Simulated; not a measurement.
# Br4Rb2I2Sb, PBE: a self-consistent calculation at fixed positions

Program: an electronic-structure code (development build), plane waves with its own PAW datasets. The cell is a known structure type with other elements put in, then strained and with its atoms displaced. It was generated, and needn't be a real material.

## Input

Lengths are in Å, energies in eV and positions fractional. Keys for the starting density, mixing and convergence are left out.

```yaml
crystal:
  lattice:
    - [-4.150532, 4.255149, 4.468057]
    - [4.340004, -4.304388, 4.69055]
    - [4.102438, 4.256293, -4.513951]
  atoms:
    - { symbol: Br, position: [0.195185, 0.226203, 0.410731] }
    - { symbol: Br, position: [0.197036, 0.796135, 0.005501] }
    - { symbol: Br, position: [0.798256, 0.780143, 0.578405] }
    - { symbol: Br, position: [0.79526, 0.243192, 0.011546] }
    - { symbol: Rb, position: [0.279486, 0.755225, 0.541714] }
    - { symbol: Rb, position: [0.742306, 0.213696, 0.484046] }
    - { symbol: I, position: [0.389615, 0.352287, 0.012571] }
    - { symbol: I, position: [0.656117, 0.660111, 0.001471] }
    - { symbol: Sb, position: [0.99154, 0.998301, 0.00114] }
kpoints:
  mp_grid: { grid: [3, 3, 3], shift: [0.0, 0.5, 0.0] }
magnetization:
  spin_polarized: false
scf:
  occupations: { method: cold, width: 0.1138 }
  lower_state_search: "off"
hamiltonian:
  pseudopotentials: { kind: paw }
  xc: pbe
basis:
  ecutwfc: 420
```

## Result

- Free energy: -39184.6752 eV per cell, -4353.8528 eV per atom (its zero depends on the PAW datasets)
- Energy extrapolated to zero smearing: -39184.6753 eV per cell
- Valence electrons: 95
- k-points at the start of the run: 14
- Spin: not polarised

Electrons near each atom are the smooth valence density's integral over a sphere (radii in Å: Br 1.40, Rb 1.40, I 1.40, Sb 1.40). The spheres may overlap, only waves up to 11 Å⁻¹ are summed, and the values aren't ionic charges.

| Atom | Electrons |
|---|---|
| Br 1 | 6.19 |
| Br 2 | 6.18 |
| Br 3 | 6.15 |
| Br 4 | 6.11 |
| Rb 5 | 7.43 |
| Rb 6 | 7.43 |
| I 7 | 15.11 |
| I 8 | 15.12 |
| Sb 9 | 13.18 |

Long-wave Fourier components of the smooth valence density, as its integral over the cell times exp(-iG·r), in electrons:

| h k l | d, Å | Re | Im |
|---|---|---|---|
| 0 1 0 | 6.336 | 1.69 | 0.66 |
| 0 1 -1 | 6.265 | 3.72 | -0.16 |
| 1 0 0 | 6.200 | -1.34 | 3.83 |
| 1 0 -1 | 6.079 | -1.52 | 2.87 |
| 1 -1 0 | 6.025 | 29.0 | -1.16 |
| 0 0 1 | 5.959 | 29.8 | -1.19 |
| 1 1 -1 | 4.576 | 11.4 | -0.30 |
| 1 -1 1 | 4.255 | 32.0 | -7.38 |
| 1 -1 -1 | 4.218 | 31.1 | -3.61 |
| 0 2 -1 | 3.711 | 11.3 | 4.32 |
| 1 1 0 | 3.669 | 15.5 | 1.21 |
| 1 1 -2 | 3.591 | 14.0 | 3.86 |
| 2 0 -1 | 3.581 | 18.1 | 0.83 |
| 1 -2 0 | 3.560 | -6.15 | 0.14 |

This state isn't known to be the ground state.
